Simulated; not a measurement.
# NdBFe2O5, a composed functional: a self-consistent calculation at fixed positions

Program: an electronic-structure code (development build), plane waves with its own PAW datasets. The cell is a known structure type with other elements put in, then strained and with its atoms displaced. It was generated, and needn't be a real material.

## Input

Lengths are in Å, energies in eV and positions fractional. Keys for the starting density, mixing and convergence are left out.

```yaml
crystal:
  lattice:
    - [3.525026, -0.003441, 0.047843]
    - [-0.003431, 3.585812, 0.127153]
    - [0.092173, 0.24574, 7.281605]
  atoms:
    - { symbol: Nd, position: [0.001551, 0.99769, 0.511853] }
    - { symbol: B, position: [0.007926, 0.992886, 0.011667] }
    - { symbol: Fe, position: [0.487402, 0.501696, 0.257345] }
    - { symbol: Fe, position: [0.503027, 0.483106, 0.733956] }
    - { symbol: O, position: [0.478704, 0.497663, 0.995638] }
    - { symbol: O, position: [0.493241, 0.978139, 0.317034] }
    - { symbol: O, position: [0.471991, 0.980746, 0.698703] }
    - { symbol: O, position: [0.002103, 0.495423, 0.308993] }
    - { symbol: O, position: [0.982817, 0.499838, 0.700725] }
kpoints:
  mp_grid: { grid: [5, 5, 3], shift: [0.0, 0.0, 0.0] }
magnetization:
  spin_polarized: false
scf:
  occupations: { method: tetrahedron }
  lower_state_search: standard
hamiltonian:
  pseudopotentials: { kind: paw }
  xc: { exchange: r2scan, correlation: pbesol }
basis:
  ecutwfc: 500
```

## Result

- Free energy: -19335.2688 eV per cell, -2148.3632 eV per atom (its zero depends on the PAW datasets)
- Valence electrons: 79
- k-points at the start of the run: 38
- Spin: not polarised

Electrons near each atom are the smooth valence density's integral over a sphere (radii in Å: Nd 1.40, B 1.15, Fe 1.40, O 0.95). The spheres may overlap, only waves up to 11 Å⁻¹ are summed, and the values aren't ionic charges.

| Atom | Electrons |
|---|---|
| Nd 1 | 12.02 |
| B 2 | 1.81 |
| Fe 3 | 17.41 |
| Fe 4 | 17.74 |
| O 5 | 5.59 |
| O 6 | 5.87 |
| O 7 | 5.91 |
| O 8 | 5.89 |
| O 9 | 5.94 |

Long-wave Fourier components of the smooth valence density, as its integral over the cell times exp(-iG·r), in electrons:

| h k l | d, Å | Re | Im |
|---|---|---|---|
| 0 0 1 | 7.266 | -13.8 | 1.13 |
| 0 0 2 | 3.633 | -25.1 | -1.31 |
| 0 1 0 | 3.579 | -20.2 | 0.05 |
| 1 0 0 | 3.524 | -20.0 | -2.11 |
| 0 1 1 | 3.303 | -7.97 | 0.11 |
| 1 0 1 | 3.204 | -9.54 | -0.10 |
| 1 0 -1 | 3.139 | -7.24 | -0.60 |
| 0 1 -1 | 3.126 | -10.1 | -0.85 |
| 0 1 2 | 2.643 | 23.0 | 0.52 |
| 1 0 2 | 2.564 | 22.1 | 0.18 |
| 1 -1 0 | 2.515 | 14.0 | -0.16 |
| 1 1 0 | 2.507 | 14.2 | -0.17 |
| 1 0 -2 | 2.497 | 21.3 | 0.55 |
| 0 1 -2 | 2.466 | 22.1 | 0.11 |

This state isn't known to be the ground state.
